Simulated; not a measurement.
# GeSrP2O8, a composed functional: a self-consistent calculation at fixed positions

Program: an electronic-structure code (development build), plane waves with its own PAW datasets. The cell is strained, with displaced atoms. It was generated, and needn't be a real material.

## Input

Lengths are in Å, energies in eV and positions fractional. Keys for the starting density, mixing and convergence are left out.

```yaml
crystal:
  lattice:
    - [3.947856, 2.544498, -0.01248]
    - [3.955479, -2.556324, 0.006479]
    - [0.529208, 0.026644, -7.392434]
  atoms:
    - { symbol: Ge, position: [0.996161, 0.979247, 0.983321] }
    - { symbol: Sr, position: [0.013774, 0.015043, 0.502825] }
    - { symbol: P, position: [0.358665, 0.37709, 0.78863] }
    - { symbol: P, position: [0.640716, 0.638051, 0.203978] }
    - { symbol: O, position: [0.240085, 0.212536, 0.95119] }
    - { symbol: O, position: [0.747542, 0.76951, 0.039457] }
    - { symbol: O, position: [0.321759, 0.314006, 0.611258] }
    - { symbol: O, position: [0.708058, 0.653621, 0.385937] }
    - { symbol: O, position: [0.719187, 0.251526, 0.802105] }
    - { symbol: O, position: [0.784432, 0.293013, 0.186714] }
    - { symbol: O, position: [0.262521, 0.737161, 0.193806] }
    - { symbol: O, position: [0.218967, 0.721536, 0.81504] }
kpoints:
  mp_grid: { grid: [4, 4, 3], shift: [0.0, 0.5, 0.0] }
magnetization:
  spin_polarized: false
scf:
  occupations: { method: cold, width: 0.0352 }
  lower_state_search: "off"
hamiltonian:
  pseudopotentials: { kind: paw }
  xc: { exchange: r2scan, correlation: pbe }
basis:
  ecutwfc: 500
```

## Result

- Free energy: -13932.6564 eV per cell, -1161.0547 eV per atom (its zero depends on the PAW datasets)
- Energy extrapolated to zero smearing: -13932.6564 eV per cell
- Valence electrons: 82
- k-points at the start of the run: 24
- Spin: not polarised

Electrons near each atom are the smooth valence density's integral over a sphere (radii in Å: Ge 1.40, Sr 1.40, P 1.39, O 0.95). The spheres may overlap, only waves up to 11 Å⁻¹ are summed, and the values aren't ionic charges.

| Atom | Electrons |
|---|---|
| Ge 1 | 14.23 |
| Sr 2 | 7.94 |
| P 3 | 10.48 |
| P 4 | 10.52 |
| O 5 | 5.95 |
| O 6 | 6.06 |
| O 7 | 6.09 |
| O 8 | 6.06 |
| O 9 | 5.99 |
| O 10 | 6.03 |
| O 11 | 5.86 |
| O 12 | 6.12 |

Long-wave Fourier components of the smooth valence density, as its integral over the cell times exp(-iG·r), in electrons:

| h k l | d, Å | Re | Im |
|---|---|---|---|
| 0 0 1 | 7.392 | 17.1 | 1.67 |
| 0 1 0 | 4.289 | 7.54 | 0.54 |
| 1 0 0 | 4.276 | 11.3 | -0.02 |
| 1 1 0 | 3.941 | 18.5 | -0.05 |
| 1 0 1 | 3.776 | 19.2 | 0.57 |
| 0 1 1 | 3.764 | 20.2 | 5.44 |
| 0 0 2 | 3.696 | 7.36 | 2.16 |
| 0 1 -1 | 3.658 | -3.60 | 0.09 |
| 1 0 -1 | 3.630 | -4.48 | 0.43 |
| 1 1 1 | 3.587 | -6.23 | 2.88 |
| 1 1 -1 | 3.378 | 19.3 | 0.47 |
| 1 0 2 | 2.861 | 12.2 | 2.35 |
| 0 1 2 | 2.847 | 13.9 | 2.90 |
| 1 1 2 | 2.799 | -4.12 | 1.17 |

This state isn't known to be the ground state.
